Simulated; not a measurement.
# YCl6LiRb2, a composed functional: a self-consistent calculation at fixed positions

Program: an electronic-structure code (development build), plane waves with its own PAW datasets. The cell is a known structure type with other elements put in, then strained and with its atoms displaced. It was generated, and needn't be a real material.

## Input

Lengths are in Å, energies in eV and positions fractional. Keys for the starting density, mixing and convergence are left out.

```yaml
crystal:
  lattice:
    - [0.195533, 5.167412, 5.083152]
    - [5.302146, 0.171686, 5.106999]
    - [5.477286, 5.366399, -0.003454]
  atoms:
    - { symbol: "Y", position: [0.980325, 0.037732, 0.959282] }
    - { symbol: Cl, position: [0.761419, 0.254006, 0.274331] }
    - { symbol: Cl, position: [0.257773, 0.763002, 0.236979] }
    - { symbol: Cl, position: [0.228561, 0.742918, 0.759583] }
    - { symbol: Cl, position: [0.744857, 0.238606, 0.771762] }
    - { symbol: Cl, position: [0.248399, 0.236339, 0.760415] }
    - { symbol: Cl, position: [0.785369, 0.766419, 0.226863] }
    - { symbol: Li, position: [0.478254, 0.501388, 0.511306] }
    - { symbol: Rb, position: [0.242518, 0.230589, 0.285752] }
    - { symbol: Rb, position: [0.786579, 0.730089, 0.734594] }
kpoints:
  mp_grid: { grid: [3, 3, 3], shift: [0.5, 0.0, 0.5] }
magnetization:
  spin_polarized: false
scf:
  occupations: { method: fermi_dirac }
  lower_state_search: "off"
hamiltonian:
  pseudopotentials: { kind: paw }
  xc:
    exchange: { pbe: { weight: 1.0, kappa: 0.796, mu: 0.2459 } }
    correlation: pbe
total_charge: -2
basis:
  ecutwfc: 420
```

## Result

- Free energy: -17147.6419 eV per cell, -1714.7642 eV per atom (its zero depends on the PAW datasets)
- Energy extrapolated to zero smearing: -17147.5206 eV per cell
- Valence electrons: 76
- k-points at the start of the run: 14
- Spin: not polarised

Electrons near each atom are the smooth valence density's integral over a sphere (radii in Å: Y 1.40, Cl 1.28, Li 1.40, Rb 1.40). The spheres may overlap, only waves up to 11 Å⁻¹ are summed, and the values aren't ionic charges.

| Atom | Electrons |
|---|---|
| Y 1 | 9.55 |
| Cl 2 | 6.27 |
| Cl 3 | 6.27 |
| Cl 4 | 6.30 |
| Cl 5 | 6.46 |
| Cl 6 | 6.37 |
| Cl 7 | 6.35 |
| Li 8 | 2.58 |
| Rb 9 | 7.48 |
| Rb 10 | 7.48 |

Long-wave Fourier components of the smooth valence density, as its integral over the cell times exp(-iG·r), in electrons:

| h k l | d, Å | Re | Im |
|---|---|---|---|
| 0 0 1 | 6.130 | 5.92 | 2.58 |
| 1 1 1 | 6.124 | 5.64 | 1.10 |
| 0 1 0 | 5.868 | 7.67 | -2.06 |
| 1 0 0 | 5.831 | 10.3 | 0.47 |
| 0 1 1 | 5.282 | 8.98 | 0.28 |
| 1 0 1 | 5.171 | 8.17 | 4.13 |
| 1 1 0 | 5.097 | 8.90 | 0.51 |
| 1 1 2 | 3.833 | 9.88 | 3.54 |
| 1 2 1 | 3.675 | 10.1 | 1.27 |
| 1 0 -1 | 3.660 | 9.48 | -0.52 |
| 0 1 -1 | 3.640 | 8.84 | 0.14 |
| 2 1 1 | 3.620 | 9.36 | 2.63 |
| 1 -1 0 | 3.571 | 8.78 | -0.55 |
| 1 2 2 | 3.234 | 5.21 | 0.53 |

This state isn't known to be the ground state.
